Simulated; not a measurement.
# Rb2GeCl6, PBEsol: a self-consistent calculation at fixed positions

Program: an electronic-structure code (development build), plane waves with its own PAW datasets. The cell is a known structure type with other elements put in, then strained and with its atoms displaced. It was generated, and needn't be a real material.

## Input

Lengths are in Å, energies in eV and positions fractional. Keys for the starting density, mixing and convergence are left out.

```yaml
crystal:
  lattice:
    - [-0.000423, 5.126236, 5.130072]
    - [5.128154, -0.00089, 5.13054]
    - [5.128021, 5.12657, -0.000757]
  atoms:
    - { symbol: Rb, position: [0.244001, 0.254295, 0.255981] }
    - { symbol: Rb, position: [0.735995, 0.760875, 0.758623] }
    - { symbol: Ge, position: [0.996991, 0.996692, 0.995939] }
    - { symbol: Cl, position: [0.759988, 0.23853, 0.241749] }
    - { symbol: Cl, position: [0.243437, 0.757793, 0.231071] }
    - { symbol: Cl, position: [0.247694, 0.7596, 0.747377] }
    - { symbol: Cl, position: [0.769, 0.228802, 0.759592] }
    - { symbol: Cl, position: [0.237091, 0.244048, 0.75615] }
    - { symbol: Cl, position: [0.758172, 0.749597, 0.251065] }
kpoints:
  mp_grid: { grid: [3, 3, 3], shift: [0.0, 0.0, 0.0] }
magnetization:
  spin_polarized: false
scf:
  occupations: { method: fermi_dirac }
  lower_state_search: "off"
hamiltonian:
  pseudopotentials: { kind: paw }
  xc: pbesol
basis:
  ecutwfc: 420
```

## Result

- Free energy: -17064.1724 eV per cell, -1896.0192 eV per atom (its zero depends on the PAW datasets)
- Energy extrapolated to zero smearing: -17064.1706 eV per cell
- Valence electrons: 74
- k-points at the start of the run: 14
- Spin: not polarised

Electrons near each atom are the smooth valence density's integral over a sphere (radii in Å: Rb 1.40, Ge 1.40, Cl 1.28). The spheres may overlap, only waves up to 11 Å⁻¹ are summed, and the values aren't ionic charges.

| Atom | Electrons |
|---|---|
| Rb 1 | 7.44 |
| Rb 2 | 7.44 |
| Ge 3 | 12.61 |
| Cl 4 | 6.13 |
| Cl 5 | 6.13 |
| Cl 6 | 6.13 |
| Cl 7 | 6.15 |
| Cl 8 | 6.13 |
| Cl 9 | 6.13 |

Long-wave Fourier components of the smooth valence density, as the integral over the cell of the density times exp(-iG·r), in electrons:

| h k l | d, Å | Re | Im |
|---|---|---|---|
| 0 1 0 | 5.923 | 14.6 | 0.30 |
| 0 0 1 | 5.922 | 13.8 | 0.33 |
| 1 0 0 | 5.922 | 14.1 | 0.13 |
| 1 1 1 | 5.921 | 14.4 | 0.80 |
| 1 1 0 | 5.131 | 9.75 | -0.29 |
| 0 1 1 | 5.128 | 9.79 | 2.10 |
| 1 0 1 | 5.127 | 9.93 | 0.43 |
| 1 0 -1 | 3.627 | 11.7 | 0.64 |
| 0 1 -1 | 3.627 | 11.9 | -0.80 |
| 1 2 1 | 3.627 | 11.7 | 0.26 |
| 2 1 1 | 3.626 | 11.9 | 0.96 |
| 1 -1 0 | 3.626 | 11.9 | 2.04 |
| 1 1 2 | 3.626 | 11.8 | -0.91 |
| 1 1 -1 | 3.094 | 9.44 | 0.05 |

This state isn't known to be the ground state.
